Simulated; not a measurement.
# C2H6, a composed functional: a self-consistent calculation at fixed positions

Program: an electronic-structure code (development build), plane waves with its own PAW datasets. The system is an isolated atom, molecule or cluster in a periodic box.

## Input

Lengths are in Å, energies in eV and positions fractional. Keys for the starting density, mixing and convergence are left out.

```yaml
crystal:
  lattice:
    - [13.206881, 0.0, 0.0]
    - [0.0, 13.189632, 0.0]
    - [0.0, 0.0, 12.876858]
  atoms:
    - { symbol: C, position: [0.459380065, 0.444804865, 0.483598127] }
    - { symbol: C, position: [0.530879763, 0.53175634, 0.520457124] }
    - { symbol: H, position: [0.391697271, 0.502109962, 0.472998724] }
    - { symbol: H, position: [0.453621423, 0.392209497, 0.533202149] }
    - { symbol: H, position: [0.476824021, 0.422050114, 0.401736123] }
    - { symbol: H, position: [0.524682902, 0.607790503, 0.511210825] }
    - { symbol: H, position: [0.608302729, 0.526028571, 0.47504174] }
    - { symbol: H, position: [0.569030971, 0.510369086, 0.598263877] }
kpoints:
  mp_grid: { grid: [1, 1, 1], shift: [0.0, 0.0, 0.0] }
magnetization:
  spin_polarized: false
scf:
  occupations: { method: cold, width: 0.1268 }
  lower_state_search: "off"
hamiltonian:
  pseudopotentials: { kind: paw }
  xc: { exchange: { rpbe: 0.72, pbe: 0.28 }, correlation: pbesol }
basis:
  ecutwfc: 420
```

## Result

- Free energy: -602.0301 eV per cell, -75.2538 eV per atom (its zero depends on the PAW datasets)
- Energy extrapolated to zero smearing: -602.0301 eV per cell
- Valence electrons: 14
- k-points at the start of the run: 1
- Spin: not polarised

Electrons near each atom are the smooth valence density's integral over a sphere (radii in Å: C 1.06, H 0.66). The spheres may overlap, only waves up to 11 Å⁻¹ are summed, and the values aren't ionic charges.

| Atom | Electrons |
|---|---|
| C 1 | 4.62 |
| C 2 | 4.51 |
| H 3 | 0.78 |
| H 4 | 1.08 |
| H 5 | 0.85 |
| H 6 | 0.98 |
| H 7 | 0.79 |
| H 8 | 0.81 |

Long-wave Fourier components of the smooth valence density, as its integral over the cell times exp(-iG·r), in electrons:

| h k l | d, Å | Re | Im |
|---|---|---|---|
| 1 0 0 | 13.207 | -12.8 | -0.10 |
| 0 1 0 | 13.190 | -12.8 | -0.77 |
| 0 0 1 | 12.877 | -13.2 | 0.06 |
| 1 1 0 | 9.333 | 10.8 | 0.75 |
| 1 -1 0 | 9.333 | 12.6 | -0.72 |
| 1 0 1 | 9.220 | 11.6 | 0.06 |
| 1 0 -1 | 9.220 | 12.5 | 0.21 |
| 0 1 1 | 9.214 | 11.6 | 0.60 |
| 0 1 -1 | 9.214 | 12.5 | 0.76 |
| 1 1 1 | 7.557 | -9.27 | -0.59 |
| 1 1 -1 | 7.557 | -11.0 | -0.82 |
| 1 -1 1 | 7.557 | -11.9 | 0.68 |
| 1 -1 -1 | 7.557 | -11.9 | 0.51 |
| 2 0 0 | 6.603 | 9.88 | 0.18 |

This state isn't known to be the ground state.
